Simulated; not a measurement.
# Co, r2SCAN: a self-consistent calculation at fixed positions

Program: an electronic-structure code (development build), plane waves with its own PAW datasets. The system is an isolated atom, molecule or cluster in a periodic box.

## Input

Lengths are in Å, energies in eV and positions fractional. Keys for the starting density, mixing and convergence are left out.

```yaml
crystal:
  lattice:
    - [11.128697, 0.0, 0.0]
    - [0.0, 10.73137, 0.0]
    - [0.0, 0.0, 10.629305]
  atoms:
    - { symbol: Co, position: [0.5, 0.5, 0.5], spin: 3.0 }
kpoints:
  mp_grid: { grid: [1, 1, 1], shift: [0.0, 0.0, 0.0] }
magnetization:
  spin_polarized: true
scf:
  occupations: { method: gaussian, width: 0.0811 }
hamiltonian:
  pseudopotentials: { kind: paw }
  xc: r2scan
basis:
  ecutwfc: 500
```

## Result

- Free energy: -5126.8306 eV per cell, -5126.8306 eV per atom (its zero depends on the PAW datasets)
- Energy extrapolated to zero smearing: -5126.8306 eV per cell
- Valence electrons: 17
- k-points at the start of the run: 1 (the crystal's symmetry wasn't imposed)
- Spin: collinear
- Total spin moment of the cell: about 3.0 μB

Electrons near each atom are the smooth valence density's integral over a sphere (radii in Å: Co 1.39). The spheres may overlap, only waves up to 11 Å⁻¹ are summed, and the values aren't ionic charges. The spin moments are the program's own, from other spheres that don't overlap.

| Atom | Electrons | Spin moment, μB |
|---|---|---|
| Co 1 | 15.70 | 3.00 |

Long-wave Fourier components of the smooth valence density, as its integral over the cell times exp(-iG·r), in electrons:

| h k l | d, Å | Re | Im |
|---|---|---|---|
| 1 0 0 | 11.129 | -16.5 | 0.00 |
| 0 1 0 | 10.731 | -16.5 | 0.00 |
| 0 0 1 | 10.629 | -16.5 | 0.00 |
| 1 1 0 | 7.725 | 16.0 | 0.00 |
| 1 -1 0 | 7.725 | 16.0 | 0.00 |
| 1 0 1 | 7.686 | 16.0 | 0.00 |
| 1 0 -1 | 7.686 | 16.1 | 0.00 |
| 0 1 1 | 7.552 | 16.0 | 0.00 |
| 0 1 -1 | 7.552 | 16.0 | 0.00 |
| 1 1 1 | 6.249 | -15.5 | 0.00 |
| 1 1 -1 | 6.249 | -15.6 | 0.00 |
| 1 -1 1 | 6.249 | -15.5 | 0.00 |
| 1 -1 -1 | 6.249 | -15.6 | 0.00 |
| 2 0 0 | 5.564 | 15.4 | 0.00 |

This state isn't known to be the ground state.
